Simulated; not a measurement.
# N2H2, PBE: a self-consistent calculation at fixed positions

Program: an electronic-structure code (development build), plane waves with its own PAW datasets. The system is an isolated atom, molecule or cluster in a periodic box.

## Input

Lengths are in Å, energies in eV and positions fractional. Keys for the starting density, mixing and convergence are left out.

```yaml
crystal:
  lattice:
    - [11.606738, 0.0, 0.0]
    - [0.0, 13.181999, 0.0]
    - [0.0, 0.0, 12.909487]
  atoms:
    - { symbol: "N", position: [0.518256285, 0.543078544, 0.516074202] }
    - { symbol: "N", position: [0.4813874, 0.458914399, 0.48531115] }
    - { symbol: H, position: [0.476166521, 0.580735802, 0.571885401] }
    - { symbol: H, position: [0.523833479, 0.419264198, 0.428114599] }
kpoints:
  mp_grid: { grid: [1, 1, 1], shift: [0.0, 0.0, 0.0] }
magnetization:
  spin_polarized: false
scf:
  occupations: { method: fermi_dirac, width: 0.0522 }
  lower_state_search: "off"
hamiltonian:
  pseudopotentials: { kind: paw }
  xc: pbe
basis:
  ecutwfc: 420
```

## Result

- Free energy: -797.8665 eV per cell, -199.4666 eV per atom (its zero depends on the PAW datasets)
- Energy extrapolated to zero smearing: -797.8665 eV per cell
- Valence electrons: 12
- k-points at the start of the run: 1
- Spin: not polarised

Electrons near each atom are the smooth valence density's integral over a sphere (radii in Å: N 1.02, H 0.66). The spheres may overlap, only waves up to 11 Å⁻¹ are summed, and the values aren't ionic charges.

| Atom | Electrons |
|---|---|
| N 1 | 5.46 |
| N 2 | 5.43 |
| H 3 | 0.99 |
| H 4 | 0.94 |

Long-wave Fourier components of the smooth valence density, as its integral over the cell times exp(-iG·r), in electrons:

| h k l | d, Å | Re | Im |
|---|---|---|---|
| 0 1 0 | 13.182 | -11.1 | 0.06 |
| 0 0 1 | 12.909 | -11.5 | 0.04 |
| 1 0 0 | 11.607 | -11.5 | -0.01 |
| 0 1 1 | 9.223 | 10.2 | -0.10 |
| 0 1 -1 | 9.223 | 11.2 | -0.02 |
| 1 1 0 | 8.711 | 10.4 | -0.05 |
| 1 -1 0 | 8.711 | 11.0 | 0.07 |
| 1 0 1 | 8.631 | 11.0 | -0.03 |
| 1 0 -1 | 8.631 | 11.0 | 0.05 |
| 1 1 1 | 7.221 | -9.47 | 0.08 |
| 1 1 -1 | 7.221 | -10.5 | 0.01 |
| 1 -1 1 | 7.221 | -11.0 | -0.03 |
| 1 -1 -1 | 7.221 | -10.0 | -0.11 |
| 0 2 0 | 6.591 | 8.87 | -0.10 |

This state isn't known to be the ground state.
